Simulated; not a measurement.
# Zr8O7S8, r2SCAN: a self-consistent calculation at fixed positions

Program: an electronic-structure code (development build), plane waves with its own PAW datasets. The cell is a crystal's, with a point defect. It was generated, and needn't be a real material.

## Input

Lengths are in Å, energies in eV and positions fractional. Keys for the starting density, mixing and convergence are left out.

```yaml
crystal:
  lattice:
    - [11.387726, -0.020896, 0.018259]
    - [-0.010448, 5.672459, -0.004184]
    - [0.00913, -0.004184, 5.658041]
  atoms:
    - { symbol: Zr, position: [0.166368, 0.29224, 0.321024] }
    - { symbol: Zr, position: [0.659462, 0.299279, 0.280232] }
    - { symbol: Zr, position: [0.077023, 0.709562, 0.770263] }
    - { symbol: Zr, position: [0.606884, 0.68459, 0.796487] }
    - { symbol: Zr, position: [0.424213, 0.206162, 0.663477] }
    - { symbol: Zr, position: [0.902475, 0.199054, 0.690263] }
    - { symbol: Zr, position: [0.34408, 0.791807, 0.194867] }
    - { symbol: Zr, position: [0.853856, 0.82558, 0.211263] }
    - { symbol: O, position: [0.458471, 0.94174, 0.910455] }
    - { symbol: O, position: [0.959679, 0.930501, 0.952584] }
    - { symbol: O, position: [0.284588, 0.064075, 0.441157] }
    - { symbol: O, position: [0.785682, 0.070184, 0.409166] }
    - { symbol: O, position: [0.216886, 0.580259, 0.065894] }
    - { symbol: O, position: [0.699863, 0.539181, 0.05899] }
    - { symbol: O, position: [0.022008, 0.403762, 0.600012] }
    - { symbol: S, position: [0.271785, 0.56736, 0.548957] }
    - { symbol: S, position: [0.792989, 0.592687, 0.563824] }
    - { symbol: S, position: [0.459202, 0.396179, 0.06113] }
    - { symbol: S, position: [0.962196, 0.472788, 0.062158] }
    - { symbol: S, position: [0.029092, 0.927255, 0.427507] }
    - { symbol: S, position: [0.533544, 0.929644, 0.4309] }
    - { symbol: S, position: [0.215735, 0.074168, 0.92696] }
    - { symbol: S, position: [0.705692, 0.100961, 0.911642] }
kpoints:
  mp_grid: { grid: [2, 3, 3], shift: [0.5, 0.0, 0.0] }
magnetization:
  spin_polarized: false
scf:
  occupations: { method: gaussian, width: 0.0574 }
  lower_state_search: "off"
hamiltonian:
  pseudopotentials: { kind: paw }
  xc: r2scan
basis:
  ecutwfc: 500
```

## Result

- Free energy: -44823.5590 eV per cell, -1948.8504 eV per atom (its zero depends on the PAW datasets)
- Energy extrapolated to zero smearing: -44823.5590 eV per cell
- Valence electrons: 186
- k-points at the start of the run: 9
- Spin: not polarised

Electrons near each atom are the smooth valence density's integral over a sphere (radii in Å: Zr 1.40, O 0.95, S 1.32). The spheres may overlap, only waves up to 11 Å⁻¹ are summed, and the values aren't ionic charges.

| Atom | Electrons |
|---|---|
| Zr 1 | 10.14 |
| Zr 2 | 10.35 |
| Zr 3 | 10.15 |
| Zr 4 | 10.00 |
| Zr 5 | 10.07 |
| Zr 6 | 10.35 |
| Zr 7 | 10.09 |
| Zr 8 | 10.45 |
| O 9 | 5.71 |
| O 10 | 5.81 |
| O 11 | 5.79 |
| O 12 | 5.85 |
| O 13 | 5.72 |
| O 14 | 5.85 |
| O 15 | 5.88 |
| S 16 | 5.66 |
| S 17 | 5.59 |
| S 18 | 5.51 |
| S 19 | 5.58 |
| S 20 | 5.74 |
| S 21 | 5.62 |
| S 22 | 5.46 |
| S 23 | 5.57 |

Long-wave Fourier components of the smooth valence density, as the integral over the cell of the density times exp(-iG·r), in electrons:

| h k l | d, Å | Re | Im |
|---|---|---|---|
| 1 0 0 | 11.388 | 6.16 | 1.18 |
| 2 0 0 | 5.694 | -3.05 | 3.91 |
| 0 1 0 | 5.672 | 6.19 | -0.19 |
| 0 0 1 | 5.658 | 0.99 | -1.68 |
| 1 -1 0 | 5.085 | -3.94 | -1.94 |
| 1 0 1 | 5.074 | -7.09 | 6.16 |
| 1 1 0 | 5.070 | -2.06 | 2.73 |
| 1 0 -1 | 5.061 | -4.49 | 0.30 |
| 2 -1 0 | 4.026 | 5.80 | 17.6 |
| 2 0 1 | 4.020 | 5.13 | 23.1 |
| 2 1 0 | 4.011 | 4.37 | 23.6 |
| 0 1 -1 | 4.009 | -5.36 | 19.1 |
| 2 0 -1 | 4.007 | 1.25 | -29.6 |
| 0 1 1 | 4.003 | -6.53 | 17.9 |

This state isn't known to be the ground state.
